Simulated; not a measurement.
# As10Ti4, r2SCAN: a self-consistent calculation at fixed positions

Program: an electronic-structure code (development build), plane waves with its own PAW datasets. The cell is a known structure type with other elements put in, then strained and with its atoms displaced. It was generated, and needn't be a real material.

## Input

Lengths are in Å, energies in eV and positions fractional. Keys for the starting density, mixing and convergence are left out.

```yaml
crystal:
  lattice:
    - [9.370539, -0.010749, 0.029894]
    - [-0.010749, 9.418934, 0.046619]
    - [0.008958, 0.01397, 2.838323]
  atoms:
    - { symbol: As, position: [0.003964, 0.499195, 0.002993] }
    - { symbol: As, position: [0.4947, 0.005628, 0.016915] }
    - { symbol: Ti, position: [0.179113, 0.685332, 0.49272] }
    - { symbol: Ti, position: [0.324106, 0.173752, 0.496304] }
    - { symbol: Ti, position: [0.814573, 0.319704, 0.510491] }
    - { symbol: Ti, position: [0.677561, 0.820523, 0.494486] }
    - { symbol: As, position: [0.062258, 0.210523, 0.990634] }
    - { symbol: As, position: [0.793238, 0.061872, 0.999409] }
    - { symbol: As, position: [0.93352, 0.796311, 0.997643] }
    - { symbol: As, position: [0.202942, 0.941924, 0.019113] }
    - { symbol: As, position: [0.566621, 0.292917, 0.994242] }
    - { symbol: As, position: [0.294736, 0.437437, 0.979373] }
    - { symbol: As, position: [0.44067, 0.706384, 0.000295] }
    - { symbol: As, position: [0.704242, 0.563099, 0.012301] }
kpoints:
  mp_grid: { grid: [2, 2, 6], shift: [0.0, 0.0, 0.5] }
magnetization:
  spin_polarized: false
scf:
  occupations: { method: cold, width: 0.0254 }
  lower_state_search: "off"
hamiltonian:
  pseudopotentials: { kind: paw }
  xc: r2scan
basis:
  ecutwfc: 500
```

## Result

- Free energy: -58664.2603 eV per cell, -4190.3043 eV per atom (its zero depends on the PAW datasets)
- Energy extrapolated to zero smearing: -58664.2597 eV per cell
- Valence electrons: 198
- k-points at the start of the run: 12
- Spin: not polarised

Electrons near each atom are the smooth valence density's integral over a sphere (radii in Å: As 1.40, Ti 1.40). The spheres may overlap, only waves up to 11 Å⁻¹ are summed, and the values aren't ionic charges.

| Atom | Electrons |
|---|---|
| As 1 | 14.09 |
| As 2 | 14.15 |
| Ti 3 | 10.83 |
| Ti 4 | 10.90 |
| Ti 5 | 10.87 |
| Ti 6 | 10.85 |
| As 7 | 14.01 |
| As 8 | 14.03 |
| As 9 | 14.03 |
| As 10 | 14.05 |
| As 11 | 14.06 |
| As 12 | 13.99 |
| As 13 | 14.03 |
| As 14 | 14.03 |

Long-wave Fourier components of the smooth valence density, as its integral over the cell times exp(-iG·r), in electrons:

| h k l | d, Å | Re | Im |
|---|---|---|---|
| 0 1 0 | 9.419 | 0.91 | -0.70 |
| 1 0 0 | 9.370 | -0.82 | 0.43 |
| 1 -1 0 | 6.651 | -7.30 | -0.90 |
| 1 1 0 | 6.635 | -7.44 | -0.24 |
| 0 2 0 | 4.709 | -6.14 | -0.44 |
| 2 0 0 | 4.685 | -6.41 | -1.15 |
| 1 -2 0 | 4.212 | 2.82 | -4.01 |
| 1 2 0 | 4.204 | -2.60 | 0.41 |
| 2 -1 0 | 4.199 | -2.09 | 1.68 |
| 2 1 0 | 4.191 | 1.54 | 2.19 |
| 2 -2 0 | 3.325 | -18.1 | 1.85 |
| 2 2 0 | 3.317 | -16.5 | 0.40 |
| 0 3 0 | 3.139 | 0.66 | -1.98 |
| 3 0 0 | 3.123 | -0.02 | -2.51 |

This state isn't known to be the ground state.
